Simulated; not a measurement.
# Nd2O2Cl2, r2SCAN +U: a self-consistent calculation at fixed positions

Program: an electronic-structure code (development build), plane waves with its own PAW datasets. The cell is strained, with displaced atoms. It was generated, and needn't be a real material.

## Input

Lengths are in Å, energies in eV and positions fractional. Keys for the starting density, mixing and convergence are left out.

```yaml
crystal:
  lattice:
    - [3.92907, -0.04098, -0.048944]
    - [-0.04098, 4.110817, -0.021034]
    - [-0.082613, -0.035503, 6.679863]
  atoms:
    - { symbol: Nd, position: [0.987537, 0.513464, 0.18947] }
    - { symbol: Nd, position: [0.491508, 0.995849, 0.812316] }
    - { symbol: O, position: [0.994381, 0.998627, 0.991996] }
    - { symbol: O, position: [0.504776, 0.520106, 0.005756] }
    - { symbol: Cl, position: [0.997805, 0.484804, 0.642986] }
    - { symbol: Cl, position: [0.498484, 0.99395, 0.34794] }
kpoints:
  mp_grid: { grid: [5, 5, 3], shift: [0.5, 0.0, 0.0] }
magnetization:
  spin_polarized: false
scf:
  occupations: { method: fermi_dirac, width: 0.0139 }
hamiltonian:
  pseudopotentials: { kind: paw }
  xc: r2scan
  hubbard:
    projectors: all-electron-ortho-atomic
    sites: [{ species: Nd, l: f, u_eff: 3.97 }]
basis:
  ecutwfc: 500
```

## Result

- Free energy: -18000.1580 eV per cell, -3000.0263 eV per atom (its zero depends on the PAW datasets)
- Energy extrapolated to zero smearing: -18000.1549 eV per cell
- Valence electrons: 54
- k-points at the start of the run: 38
- Spin: not polarised

Electrons near each atom are the smooth valence density's integral over a sphere (radii in Å: Nd 1.40, O 0.95, Cl 1.28). The spheres may overlap, only waves up to 11 Å⁻¹ are summed, and the values aren't ionic charges.

| Atom | Electrons |
|---|---|
| Nd 1 | 11.47 |
| Nd 2 | 11.47 |
| O 3 | 5.74 |
| O 4 | 5.74 |
| Cl 5 | 6.30 |
| Cl 6 | 6.30 |

Eigenvalues of the Hubbard occupation matrices (for one spin):

- Nd 1 4f: 0.01 0.01 0.01 0.01 0.02 0.54 1.00
- Nd 2 4f: 0.01 0.01 0.01 0.01 0.02 0.53 1.00

Long-wave Fourier components of the smooth valence density, as its integral over the cell times exp(-iG·r), in electrons:

| h k l | d, Å | Re | Im |
|---|---|---|---|
| 0 0 1 | 6.678 | 12.9 | -0.18 |
| 0 1 0 | 4.110 | 0.09 | 1.41 |
| 1 0 0 | 3.928 | -0.01 | 0.57 |
| 0 1 -1 | 3.517 | -0.59 | -6.79 |
| 0 1 1 | 3.483 | 1.21 | 9.04 |
| 1 0 -1 | 3.423 | -1.11 | 7.24 |
| 1 0 1 | 3.349 | 0.55 | -6.34 |
| 0 0 2 | 3.339 | -3.07 | 0.13 |
| 1 -1 0 | 2.869 | -9.98 | -0.25 |
| 1 1 0 | 2.811 | -9.65 | -1.43 |
| 1 -1 -1 | 2.646 | 8.54 | -0.20 |
| 1 -1 1 | 2.626 | 6.92 | 0.06 |
| 1 1 -1 | 2.614 | 7.07 | -0.56 |
| 0 1 -2 | 2.605 | -0.09 | -13.4 |

This state isn't known to be the ground state.
